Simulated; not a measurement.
# Sn3Dy3Pt3, PBEsol +U: a self-consistent calculation at fixed positions

Program: an electronic-structure code (development build), plane waves with its own PAW datasets. The cell is a known structure type with other elements put in, at an estimated volume. It was generated, and needn't be a real material.

## Input

Lengths are in Å, energies in eV and positions fractional. Keys for the starting density, mixing and convergence are left out.

```yaml
crystal:
  lattice:
    - [3.796363, 6.575491, 0.0]
    - [-3.796363, 6.575491, 0.0]
    - [0.0, 0.0, 3.856464]
  atoms:
    - { symbol: Sn, position: [0.245, 0.755, 0.0] }
    - { symbol: Sn, position: [0.755, 0.0, 0.0] }
    - { symbol: Sn, position: [0.0, 0.245, 0.0] }
    - { symbol: Dy, position: [0.585, 0.415, 0.5] }
    - { symbol: Dy, position: [0.415, 0.0, 0.5] }
    - { symbol: Dy, position: [0.0, 0.585, 0.5] }
    - { symbol: Pt, position: [0.3333, 0.3334, 0.0] }
    - { symbol: Pt, position: [0.6667, 0.6666, 0.0] }
    - { symbol: Pt, position: [0.0, 0.0, 0.5] }
kpoints:
  mp_grid: { grid: [3, 3, 5], shift: [0.0, 0.0, 0.5] }
magnetization:
  spin_polarized: false
scf:
  occupations: { method: fermi_dirac }
hamiltonian:
  pseudopotentials: { kind: paw }
  xc: pbesol
  hubbard:
    projectors: all-electron-ortho-atomic
    sites: [{ species: Dy, l: f, u_eff: 6.63 }]
basis:
  ecutwfc: 420
```

## Result

- Free energy: -86481.3599 eV per cell, -9609.0400 eV per atom (its zero depends on the PAW datasets)
- Energy extrapolated to zero smearing: -86481.2663 eV per cell
- Valence electrons: 156
- k-points at the start of the run: 23 (the crystal's symmetry wasn't imposed)
- Spin: not polarised

Electrons near each atom are the smooth valence density's integral over a sphere (radii in Å: Sn 1.40, Dy 1.40, Pt 1.40). The spheres may overlap, only waves up to 11 Å⁻¹ are summed, and the values aren't ionic charges.

| Atom | Electrons |
|---|---|
| Sn 1 | 12.41 |
| Sn 2 | 12.41 |
| Sn 3 | 12.41 |
| Dy 4 | 18.05 |
| Dy 5 | 18.05 |
| Dy 6 | 18.05 |
| Pt 7 | 17.01 |
| Pt 8 | 17.01 |
| Pt 9 | 17.26 |

Eigenvalues of the Hubbard occupation matrices (for one spin):

- Dy 4 4f: 0.00 0.00 0.97 0.98 0.98 0.99 0.99
- Dy 5 4f: 0.00 0.00 0.97 0.98 0.98 0.99 0.99
- Dy 6 4f: 0.00 0.00 0.97 0.98 0.98 0.99 0.99

Long-wave Fourier components of the smooth valence density, as its integral over the cell times exp(-iG·r), in electrons:

| h k l | d, Å | Re | Im |
|---|---|---|---|
| 0 1 0 | 6.575 | 0.09 | 0.00 |
| 1 0 0 | 6.575 | 0.11 | 0.00 |
| 1 1 0 | 6.575 | 0.11 | 0.00 |
| 0 0 1 | 3.857 | -1.79 | 0.00 |
| 1 -1 0 | 3.796 | 11.8 | -9.14 |
| 1 2 0 | 3.796 | 11.8 | -9.13 |
| 2 1 0 | 3.796 | 11.8 | 9.14 |
| 0 1 1 | 3.327 | -4.60 | 0.00 |
| 0 1 -1 | 3.327 | -4.58 | 0.00 |
| 1 0 1 | 3.327 | -4.58 | 0.00 |
| 1 0 -1 | 3.327 | -4.57 | 0.00 |
| 1 1 1 | 3.327 | -4.57 | 0.00 |
| 1 1 -1 | 3.327 | -4.58 | 0.00 |
| 0 2 0 | 3.288 | 17.9 | 0.00 |

This state isn't known to be the ground state.
